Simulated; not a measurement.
# O6CoPdSr2, a composed functional: a self-consistent calculation at fixed positions

Program: an electronic-structure code (development build), plane waves with its own PAW datasets. The cell is a known structure type with other elements put in, at an estimated volume. It was generated, and needn't be a real material.

## Input

Lengths are in Å, energies in eV and positions fractional. Keys for the starting density, mixing and convergence are left out.

```yaml
crystal:
  lattice:
    - [0.0, 5.557952, 0.0]
    - [5.557952, 0.0, 0.0]
    - [2.778976, 2.778976, -3.972121]
  atoms:
    - { symbol: O, position: [0.2282, 0.2897, 0.0] }
    - { symbol: O, position: [0.2897, 0.7718, 0.0] }
    - { symbol: O, position: [0.7718, 0.7103, 0.0] }
    - { symbol: O, position: [0.7103, 0.2282, 0.0] }
    - { symbol: Co, position: [0.0, 0.0, 0.0] }
    - { symbol: Pd, position: [0.5, 0.5, 0.0] }
    - { symbol: Sr, position: [0.75, 0.25, 0.5] }
    - { symbol: Sr, position: [0.25, 0.75, 0.5] }
    - { symbol: O, position: [0.2575, 0.2575, 0.485] }
    - { symbol: O, position: [0.7425, 0.7425, 0.515] }
kpoints:
  mp_grid: { grid: [4, 4, 5], shift: [0.5, 0.5, 0.0] }
magnetization:
  spin_polarized: false
scf:
  occupations: { method: gaussian, width: 0.0506 }
  lower_state_search: "off"
hamiltonian:
  pseudopotentials: { kind: paw }
  xc: { exchange: r2scan, correlation: pbesol }
basis:
  ecutwfc: 500
```

## Result

- Free energy: -22673.4501 eV per cell, -2267.3450 eV per atom (its zero depends on the PAW datasets)
- Energy extrapolated to zero smearing: -22673.4418 eV per cell
- Valence electrons: 91
- k-points at the start of the run: 40
- Spin: not polarised

Electrons near each atom are the smooth valence density's integral over a sphere (radii in Å: O 0.95, Co 1.39, Pd 1.40, Sr 1.40). The spheres may overlap, only waves up to 11 Å⁻¹ are summed, and the values aren't ionic charges.

| Atom | Electrons |
|---|---|
| O 1 | 5.71 |
| O 2 | 5.71 |
| O 3 | 5.71 |
| O 4 | 5.71 |
| Co 5 | 16.61 |
| Pd 6 | 18.42 |
| Sr 7 | 8.01 |
| Sr 8 | 8.01 |
| O 9 | 5.70 |
| O 10 | 5.70 |

Long-wave Fourier components of the smooth valence density, as its integral over the cell times exp(-iG·r), in electrons:

| h k l | d, Å | Re | Im |
|---|---|---|---|
| 0 1 0 | 4.554 | -1.58 | 0.00 |
| 0 1 1 | 4.554 | -1.58 | 0.00 |
| 1 0 0 | 4.554 | -1.58 | 0.00 |
| 1 0 1 | 4.554 | -1.58 | 0.00 |
| 0 0 1 | 3.972 | 25.5 | 0.00 |
| 1 1 1 | 3.930 | 24.6 | 0.00 |
| 1 -1 0 | 3.930 | 24.6 | 0.00 |
| 1 1 0 | 2.794 | 21.9 | 0.00 |
| 1 1 2 | 2.794 | 21.9 | 0.00 |
| 1 -1 1 | 2.794 | 21.9 | 0.00 |
| 1 -1 -1 | 2.794 | 21.9 | 0.00 |
| 0 2 1 | 2.779 | 23.7 | 0.00 |
| 2 0 1 | 2.779 | 23.7 | 0.00 |
| 0 1 2 | 2.391 | 1.90 | 0.00 |

This state isn't known to be the ground state.
